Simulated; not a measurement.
# Be4C, PBE: a self-consistent calculation at fixed positions

Program: an electronic-structure code (development build), plane waves with its own PAW datasets. The cell is a crystal's, with a point defect. It was generated, and needn't be a real material.

## Input

Lengths are in Å, energies in eV and positions fractional. Keys for the starting density, mixing and convergence are left out.

```yaml
crystal:
  lattice:
    - [-2.195277, 0.001945, 2.201131]
    - [2.196818, -0.001892, 2.202673]
    - [-0.003836, 4.403096, 5.3e-05]
  atoms:
    - { symbol: Be, position: [0.027416, 0.486977, 0.251513] }
    - { symbol: Be, position: [0.48129, 0.004175, 0.721769] }
    - { symbol: Be, position: [0.978663, 0.488237, 0.725715] }
    - { symbol: Be, position: [0.469754, 0.023498, 0.259268] }
    - { symbol: C, position: [0.533113, 0.494548, 0.477188] }
kpoints:
  mp_grid: { grid: [6, 6, 4], shift: [0.5, 0.0, 0.5] }
magnetization:
  spin_polarized: false
scf:
  occupations: { method: fermi_dirac }
  lower_state_search: "off"
hamiltonian:
  pseudopotentials: { kind: paw }
  xc: pbe
basis:
  ecutwfc: 420
```

## Result

- Free energy: -619.4669 eV per cell, -123.8934 eV per atom (its zero depends on the PAW datasets)
- Energy extrapolated to zero smearing: -619.4335 eV per cell
- Valence electrons: 12
- k-points at the start of the run: 72
- Spin: not polarised

Electrons near each atom are the smooth valence density's integral over a sphere (radii in Å: Be 1.31, C 1.06). The spheres may overlap, only waves up to 11 Å⁻¹ are summed, and the values aren't ionic charges.

| Atom | Electrons |
|---|---|
| Be 1 | 2.58 |
| Be 2 | 2.44 |
| Be 3 | 2.48 |
| Be 4 | 2.63 |
| C 5 | 4.12 |

Long-wave Fourier components of the smooth valence density, as its integral over the cell times exp(-iG·r), in electrons:

| h k l | d, Å | Re | Im |
|---|---|---|---|
| 0 0 1 | 4.403 | -3.49 | -0.49 |
| 0 1 0 | 3.111 | -2.48 | -0.34 |
| 1 0 0 | 3.109 | -2.41 | 0.29 |
| 0 1 -1 | 2.542 | 2.03 | -0.22 |
| 1 0 1 | 2.541 | 1.85 | -0.15 |
| 0 1 1 | 2.539 | 1.87 | 0.38 |
| 1 0 -1 | 2.538 | 2.10 | -0.73 |
| 1 1 0 | 2.202 | 0.93 | -0.32 |
| 0 0 2 | 2.201 | 0.98 | 0.40 |
| 1 -1 0 | 2.196 | 0.94 | -0.47 |
| 1 1 1 | 1.969 | -1.08 | 0.08 |
| 1 1 -1 | 1.969 | -1.07 | 0.36 |
| 1 -1 1 | 1.967 | -1.08 | 0.17 |
| 1 -1 -1 | 1.964 | -1.00 | 0.49 |

This state isn't known to be the ground state.
